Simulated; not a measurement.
# Fe8Sb8S7, r2SCAN: a self-consistent calculation at fixed positions

Program: an electronic-structure code (development build), plane waves with its own PAW datasets. The cell is a crystal's, with a point defect. It was generated, and needn't be a real material.

## Input

Lengths are in Å, energies in eV and positions fractional. Keys for the starting density, mixing and convergence are left out.

```yaml
crystal:
  lattice:
    - [5.912454, 0.119665, -0.162725]
    - [0.235752, 11.847561, 0.112558]
    - [2.076539, 0.098003, 5.398928]
  atoms:
    - { symbol: Fe, position: [0.726963, 0.007127, 0.303251], spin: 4.0 }
    - { symbol: Fe, position: [0.724313, 0.502264, 0.279218], spin: 4.0 }
    - { symbol: Fe, position: [0.296539, 0.264618, 0.207678], spin: 4.0 }
    - { symbol: Fe, position: [0.30224, 0.766273, 0.205188], spin: 4.0 }
    - { symbol: Fe, position: [0.304677, 0.494416, 0.702306], spin: 4.0 }
    - { symbol: Fe, position: [0.30804, 0.000656, 0.683226], spin: 4.0 }
    - { symbol: Fe, position: [0.708069, 0.238459, 0.80574], spin: 4.0 }
    - { symbol: Fe, position: [0.721079, 0.747818, 0.799047], spin: 4.0 }
    - { symbol: Sb, position: [0.148276, 0.0689, 0.110023], spin: 0.0 }
    - { symbol: Sb, position: [0.141446, 0.571293, 0.142836], spin: 0.0 }
    - { symbol: Sb, position: [0.859317, 0.315183, 0.368512], spin: 0.0 }
    - { symbol: Sb, position: [0.859708, 0.815512, 0.369952], spin: 0.0 }
    - { symbol: Sb, position: [0.867417, 0.435797, 0.865845], spin: 0.0 }
    - { symbol: Sb, position: [0.8368, 0.936817, 0.872065], spin: 0.0 }
    - { symbol: Sb, position: [0.158138, 0.185835, 0.639081], spin: 0.0 }
    - { symbol: Sb, position: [0.129541, 0.69069, 0.635422], spin: 0.0 }
    - { symbol: S, position: [0.645175, 0.578527, 0.665734], spin: 0.0 }
    - { symbol: S, position: [0.352746, 0.325813, 0.818422], spin: 0.0 }
    - { symbol: S, position: [0.351211, 0.823253, 0.832983], spin: 0.0 }
    - { symbol: S, position: [0.350044, 0.425021, 0.321496], spin: 0.0 }
    - { symbol: S, position: [0.353626, 0.927693, 0.32618], spin: 0.0 }
    - { symbol: S, position: [0.637475, 0.179824, 0.165267], spin: 0.0 }
    - { symbol: S, position: [0.651584, 0.674129, 0.145827], spin: 0.0 }
kpoints:
  mp_grid: { grid: [3, 2, 4], shift: [0.0, 0.0, 0.5] }
magnetization:
  spin_polarized: true
scf:
  occupations: { method: fermi_dirac }
hamiltonian:
  pseudopotentials: { kind: paw }
  xc: r2scan
basis:
  ecutwfc: 500
```

## Result

- Free energy: -94220.5906 eV per cell, -4096.5474 eV per atom (its zero depends on the PAW datasets)
- Energy extrapolated to zero smearing: -94220.4715 eV per cell
- Valence electrons: 290
- k-points at the start of the run: 12
- Spin: collinear

Electrons near each atom are the smooth valence density's integral over a sphere (radii in Å: Fe 1.40, Sb 1.40, S 1.32). The spheres may overlap, only waves up to 11 Å⁻¹ are summed, and the values aren't ionic charges. The spin moments are the program's own, from other spheres that don't overlap.

| Atom | Electrons | Spin moment, μB |
|---|---|---|
| Fe 1 | 15.99 | 1.89 |
| Fe 2 | 16.40 | -0.62 |
| Fe 3 | 16.58 | -0.87 |
| Fe 4 | 16.58 | -0.49 |
| Fe 5 | 16.38 | 0.95 |
| Fe 6 | 16.13 | 1.70 |
| Fe 7 | 16.08 | 2.01 |
| Fe 8 | 16.73 | -0.21 |
| Sb 9 | 13.31 | -0.05 |
| Sb 10 | 13.28 | 0.00 |
| Sb 11 | 13.32 | 0.00 |
| Sb 12 | 13.33 | 0.00 |
| Sb 13 | 13.29 | -0.02 |
| Sb 14 | 13.19 | -0.06 |
| Sb 15 | 13.38 | -0.03 |
| Sb 16 | 13.35 | 0.00 |
| S 17 | 5.54 | 0.01 |
| S 18 | 5.69 | -0.01 |
| S 19 | 5.60 | -0.01 |
| S 20 | 5.65 | 0.00 |
| S 21 | 5.65 | -0.01 |
| S 22 | 5.73 | -0.01 |
| S 23 | 5.69 | 0.00 |

Long-wave Fourier components of the smooth valence density, as the integral over the cell of the density times exp(-iG·r), in electrons:

| h k l | d, Å | Re | Im |
|---|---|---|---|
| 0 1 0 | 11.838 | -3.59 | 1.78 |
| 0 2 0 | 5.919 | -4.06 | 5.58 |
| 1 0 0 | 5.575 | 12.3 | -1.94 |
| 0 0 1 | 5.453 | 3.65 | -3.86 |
| 1 1 0 | 5.104 | -4.54 | -1.27 |
| 0 1 1 | 4.993 | -1.11 | -2.53 |
| 1 -1 0 | 4.985 | 3.59 | -3.39 |
| 0 1 -1 | 4.914 | 1.51 | 0.03 |
| 1 0 1 | 4.771 | 1.10 | 4.86 |
| 1 1 1 | 4.495 | 1.76 | -3.54 |
| 1 -1 1 | 4.359 | 0.27 | 7.57 |
| 1 2 0 | 4.122 | -23.4 | -2.73 |
| 0 2 1 | 4.053 | 3.64 | -5.48 |
| 1 -2 0 | 3.998 | 24.2 | 3.09 |

This state isn't known to be the ground state.
